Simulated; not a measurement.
# KBr, a composed functional: a self-consistent calculation at fixed positions

Program: an electronic-structure code (development build), plane waves with its own PAW datasets. The system is an isolated atom, molecule or cluster in a periodic box.

## Input

Lengths are in Å, energies in eV and positions fractional. Keys for the starting density, mixing and convergence are left out.

```yaml
crystal:
  lattice:
    - [11.41185, 0.0, 0.0]
    - [0.0, 11.674897, 0.0]
    - [0.0, 0.0, 12.153102]
  atoms:
    - { symbol: K, position: [0.20291, 0.783698, 0.252788] }
    - { symbol: Br, position: [0.990643, 0.630597, 0.351901] }
kpoints:
  mp_grid: { grid: [1, 1, 1], shift: [0.0, 0.0, 0.0] }
magnetization:
  spin_polarized: false
scf:
  occupations: { method: gaussian, width: 0.0275 }
  lower_state_search: "off"
hamiltonian:
  pseudopotentials: { kind: paw }
  xc: { exchange: r2scan, correlation: pbe }
basis:
  ecutwfc: 500
```

## Result

- Free energy: -4336.8979 eV per cell, -2168.4489 eV per atom (its zero depends on the PAW datasets)
- Energy extrapolated to zero smearing: -4336.8979 eV per cell
- Valence electrons: 16
- k-points at the start of the run: 1
- Spin: not polarised

Electrons near each atom are the smooth valence density's integral over a sphere (radii in Å: K 1.40, Br 1.40). The spheres may overlap, only waves up to 11 Å⁻¹ are summed, and the values aren't ionic charges.

| Atom | Electrons |
|---|---|
| K 1 | 7.78 |
| Br 2 | 6.08 |

Long-wave Fourier components of the smooth valence density, as its integral over the cell times exp(-iG·r), in electrons:

| h k l | d, Å | Re | Im |
|---|---|---|---|
| 0 0 1 | 12.153 | -4.52 | -13.8 |
| 0 1 0 | 11.675 | -3.32 | 13.1 |
| 1 0 0 | 11.412 | 9.61 | -7.15 |
| 0 1 1 | 8.419 | 14.3 | -1.00 |
| 0 1 -1 | 8.419 | -8.82 | -5.30 |
| 1 0 1 | 8.319 | -11.1 | -7.81 |
| 1 0 -1 | 8.319 | 2.91 | 7.69 |
| 1 1 0 | 8.161 | 2.71 | 5.47 |
| 1 -1 0 | 8.161 | -11.0 | -8.94 |
| 1 1 1 | 6.775 | 6.83 | -6.37 |
| 1 1 -1 | 6.775 | -1.70 | 0.98 |
| 1 -1 1 | 6.775 | -5.01 | 12.7 |
| 1 -1 -1 | 6.775 | 10.1 | -6.77 |
| 0 0 2 | 6.077 | -9.02 | 6.07 |

This state isn't known to be the ground state.
